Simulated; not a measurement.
# Pt3S4Cs2, a composed functional: a self-consistent calculation at fixed positions

Program: an electronic-structure code (development build), plane waves with its own PAW datasets. The cell is strained, with displaced atoms. It was generated, and needn't be a real material.

## Input

Lengths are in Å, energies in eV and positions fractional. Keys for the starting density, mixing and convergence are left out.

```yaml
crystal:
  lattice:
    - [-5.305789, 0.08513, 3.130001]
    - [5.322967, -0.018076, 3.159196]
    - [-0.056033, 6.760663, 3.215955]
  atoms:
    - { symbol: Pt, position: [0.989674, 0.014679, 0.020834] }
    - { symbol: S, position: [0.72179, 0.020083, 0.249965] }
    - { symbol: S, position: [0.293385, 0.96176, 0.768883] }
    - { symbol: S, position: [0.984752, 0.298016, 0.772422] }
    - { symbol: S, position: [0.030521, 0.736279, 0.236664] }
    - { symbol: Pt, position: [0.984529, 0.461294, 0.023189] }
    - { symbol: Pt, position: [0.508871, 0.996274, 0.019451] }
    - { symbol: Cs, position: [0.654123, 0.670277, 0.678286] }
    - { symbol: Cs, position: [0.32688, 0.341328, 0.342495] }
kpoints:
  mp_grid: { grid: [4, 4, 3], shift: [0.0, 0.0, 0.5] }
magnetization:
  spin_polarized: false
scf:
  occupations: { method: fermi_dirac, width: 0.0881 }
  lower_state_search: "off"
hamiltonian:
  pseudopotentials: { kind: paw }
  xc: { exchange: { b88: 0.16, rpw86: 0.84 }, correlation: pbe }
basis:
  ecutwfc: 420
```

## Result

- Free energy: -52889.5950 eV per cell, -5876.6217 eV per atom (its zero depends on the PAW datasets)
- Energy extrapolated to zero smearing: -52889.5903 eV per cell
- Valence electrons: 96
- k-points at the start of the run: 26
- Spin: not polarised

Electrons near each atom are the smooth valence density's integral over a sphere (radii in Å: Pt 1.40, S 1.32, Cs 1.40). The spheres may overlap, only waves up to 11 Å⁻¹ are summed, and the values aren't ionic charges.

| Atom | Electrons |
|---|---|
| Pt 1 | 17.50 |
| S 2 | 5.82 |
| S 3 | 5.28 |
| S 4 | 5.58 |
| S 5 | 5.49 |
| Pt 6 | 17.05 |
| Pt 7 | 16.98 |
| Cs 8 | 6.70 |
| Cs 9 | 6.70 |

Long-wave Fourier components of the smooth valence density, as the integral over the cell of the density times exp(-iG·r), in electrons:

| h k l | d, Å | Re | Im |
|---|---|---|---|
| 0 0 1 | 6.725 | 42.9 | -5.97 |
| 1 -1 0 | 5.314 | -9.83 | 7.08 |
| 1 0 1 | 5.059 | 17.6 | 0.06 |
| 0 1 1 | 5.046 | 16.1 | -6.74 |
| 0 1 0 | 5.017 | 16.3 | -3.68 |
| 1 0 0 | 4.962 | 15.5 | 2.49 |
| 1 -1 1 | 4.209 | -18.4 | 5.52 |
| 1 -1 -1 | 4.130 | -19.0 | 3.52 |
| 1 0 2 | 3.498 | 15.7 | -1.30 |
| 0 1 2 | 3.471 | 14.8 | -7.61 |
| 0 1 -1 | 3.442 | 15.6 | -1.52 |
| 1 0 -1 | 3.402 | 14.2 | 5.28 |
| 0 0 2 | 3.362 | 18.6 | -7.95 |
| 1 1 1 | 3.144 | 6.34 | -3.82 |

This state isn't known to be the ground state.
